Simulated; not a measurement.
# SnI3Nb, LDA with spin-orbit coupling: a self-consistent calculation at fixed positions

Program: an electronic-structure code (development build), plane waves with its own PAW datasets. The cell is a known structure type with other elements put in, then strained and with its atoms displaced. It was generated, and needn't be a real material.

## Input

Lengths are in Å, energies in eV and positions fractional. Keys for the starting density, mixing and convergence are left out.

```yaml
crystal:
  lattice:
    - [6.419646, -0.053472, -0.044272]
    - [-0.053472, 6.489612, 0.004791]
    - [-0.044272, 0.004791, 6.421892]
  atoms:
    - { symbol: Sn, position: [0.517352, 0.520829, 0.511452] }
    - { symbol: I, position: [0.003655, 0.480591, 0.503977] }
    - { symbol: I, position: [0.510602, 0.99219, 0.498296] }
    - { symbol: I, position: [0.507758, 0.509936, 0.014021] }
    - { symbol: Nb, position: [0.022145, 0.984854, 0.964577], spin: 1, spin_axis: [0.28701, -0.70364, -0.65001] }
kpoints:
  mp_grid: { grid: [3, 3, 3], shift: [0.0, 0.5, 0.0] }
magnetization:
  noncollinear: true
  spin_orbit: true
scf:
  occupations: { method: fermi_dirac }
hamiltonian:
  pseudopotentials: { kind: paw_fr }
  xc: lda
basis:
  ecutwfc: 420
```

## Result

- Free energy: -32395.8480 eV per cell, -6479.1696 eV per atom (its zero depends on the PAW datasets)
- Energy extrapolated to zero smearing: -32395.7032 eV per cell
- Valence electrons: 78
- k-points at the start of the run: 27
- Spin: spinor wavefunctions
- Total spin moment of the cell: about (1.1, -2.8, -2.6) μB

Electrons near each atom are the smooth valence density's integral over a sphere (radii in Å: Sn 1.40, I 1.40, Nb 1.40). The spheres may overlap, only waves up to 11 Å⁻¹ are summed, and the values aren't ionic charges. The spin moments are the program's own, under a smooth weight round each atom that overlaps its neighbours', so an atom can show some of a neighbour's spin and they needn't add up to the total.

| Atom | Electrons | Spin moment (x, y, z), μB |
|---|---|---|
| Sn 1 | 11.96 | 0.00, 0.00, 0.00 |
| I 2 | 15.03 | 0.00, 0.01, 0.01 |
| I 3 | 15.04 | 0.00, 0.01, 0.01 |
| I 4 | 15.03 | 0.00, 0.01, 0.01 |
| Nb 5 | 10.92 | 0.65, -1.58, -1.46 |

Long-wave Fourier components of the smooth valence density, as its integral over the cell times exp(-iG·r), in electrons:

| h k l | d, Å | Re | Im |
|---|---|---|---|
| 0 1 0 | 6.489 | -16.0 | 2.45 |
| 0 0 1 | 6.421 | -16.4 | 2.15 |
| 1 0 0 | 6.418 | -16.1 | 1.18 |
| 1 -1 0 | 4.601 | 6.52 | 1.71 |
| 1 0 -1 | 4.571 | 5.89 | -5.28 |
| 0 1 1 | 4.567 | 5.95 | 3.28 |
| 0 1 -1 | 4.561 | 6.30 | -0.73 |
| 1 1 0 | 4.526 | 6.18 | -5.45 |
| 1 0 1 | 4.509 | 6.41 | 0.59 |
| 1 -1 -1 | 3.760 | 33.6 | -6.27 |
| 1 -1 1 | 3.721 | 34.1 | -3.76 |
| 1 1 -1 | 3.715 | 34.1 | 0.28 |
| 1 1 1 | 3.684 | 34.2 | 2.79 |
| 0 2 0 | 3.244 | 47.4 | 1.52 |

This state isn't known to be the ground state.
